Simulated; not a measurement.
# Ca2Al2F10, PBE: a self-consistent calculation at fixed positions

Program: an electronic-structure code (development build), plane waves with its own PAW datasets. The cell is strained, with displaced atoms. It was generated, and needn't be a real material.

## Input

Lengths are in Å, energies in eV and positions fractional. Keys for the starting density, mixing and convergence are left out.

```yaml
crystal:
  lattice:
    - [4.437212, 3.270118, -0.004211]
    - [4.425212, -3.253568, -0.071702]
    - [3.222194, -0.065228, -6.807507]
  atoms:
    - { symbol: Ca, position: [0.544907, 0.46633, 0.745892] }
    - { symbol: Ca, position: [0.404028, 0.590415, 0.249976] }
    - { symbol: Al, position: [0.02224, 0.057483, 0.933281] }
    - { symbol: Al, position: [0.052661, 0.985097, 0.47605] }
    - { symbol: F, position: [0.922075, 0.080798, 0.771647] }
    - { symbol: F, position: [0.027368, 0.996417, 0.252756] }
    - { symbol: F, position: [0.710852, 0.306164, 0.999811] }
    - { symbol: F, position: [0.672654, 0.255793, 0.45012] }
    - { symbol: F, position: [0.246254, 0.681601, 0.003182] }
    - { symbol: F, position: [0.288391, 0.719528, 0.51929] }
    - { symbol: F, position: [0.758353, 0.803434, 0.095333] }
    - { symbol: F, position: [0.198623, 0.183903, 0.393361] }
    - { symbol: F, position: [0.201014, 0.218, 0.908283] }
    - { symbol: F, position: [0.803211, 0.774699, 0.635589] }
kpoints:
  mp_grid: { grid: [4, 4, 3], shift: [0.5, 0.5, 0.0] }
magnetization:
  spin_polarized: false
scf:
  occupations: { method: methfessel_paxton, width: 0.0334 }
  lower_state_search: "off"
hamiltonian:
  pseudopotentials: { kind: paw }
  xc: pbe
basis:
  ecutwfc: 420
```

## Result

- Free energy: -12808.0588 eV per cell, -914.8613 eV per atom (its zero depends on the PAW datasets)
- Energy extrapolated to zero smearing: -12808.0588 eV per cell
- Valence electrons: 96
- k-points at the start of the run: 24
- Spin: not polarised

Electrons near each atom are the smooth valence density's integral over a sphere (radii in Å: Ca 1.40, Al 1.40, F 0.96). The spheres may overlap, only waves up to 11 Å⁻¹ are summed, and the values aren't ionic charges.

| Atom | Electrons |
|---|---|
| Ca 1 | 8.44 |
| Ca 2 | 8.49 |
| Al 3 | 7.14 |
| Al 4 | 6.94 |
| F 5 | 6.91 |
| F 6 | 6.80 |
| F 7 | 6.77 |
| F 8 | 6.69 |
| F 9 | 6.73 |
| F 10 | 6.84 |
| F 11 | 6.71 |
| F 12 | 6.94 |
| F 13 | 6.91 |
| F 14 | 6.75 |

Long-wave Fourier components of the smooth valence density, as its integral over the cell times exp(-iG·r), in electrons:

| h k l | d, Å | Re | Im |
|---|---|---|---|
| 0 0 1 | 6.779 | 2.41 | -0.43 |
| 1 0 0 | 5.080 | 1.74 | -1.04 |
| 0 1 0 | 5.019 | 1.68 | -0.92 |
| 0 1 1 | 4.746 | 2.02 | -4.02 |
| 1 0 1 | 4.696 | -6.59 | 2.72 |
| 1 1 1 | 4.369 | -2.36 | -1.63 |
| 1 1 0 | 3.989 | 29.7 | 0.58 |
| 1 0 -1 | 3.635 | 10.9 | 1.56 |
| 0 1 -1 | 3.569 | -6.51 | 2.13 |
| 1 1 2 | 3.421 | 4.13 | 7.98 |
| 0 0 2 | 3.389 | 4.51 | 3.85 |
| 0 1 2 | 3.286 | 24.1 | 2.24 |
| 1 -1 0 | 3.261 | 19.8 | 5.45 |
| 1 0 2 | 3.237 | 13.0 | -1.22 |

This state isn't known to be the ground state.
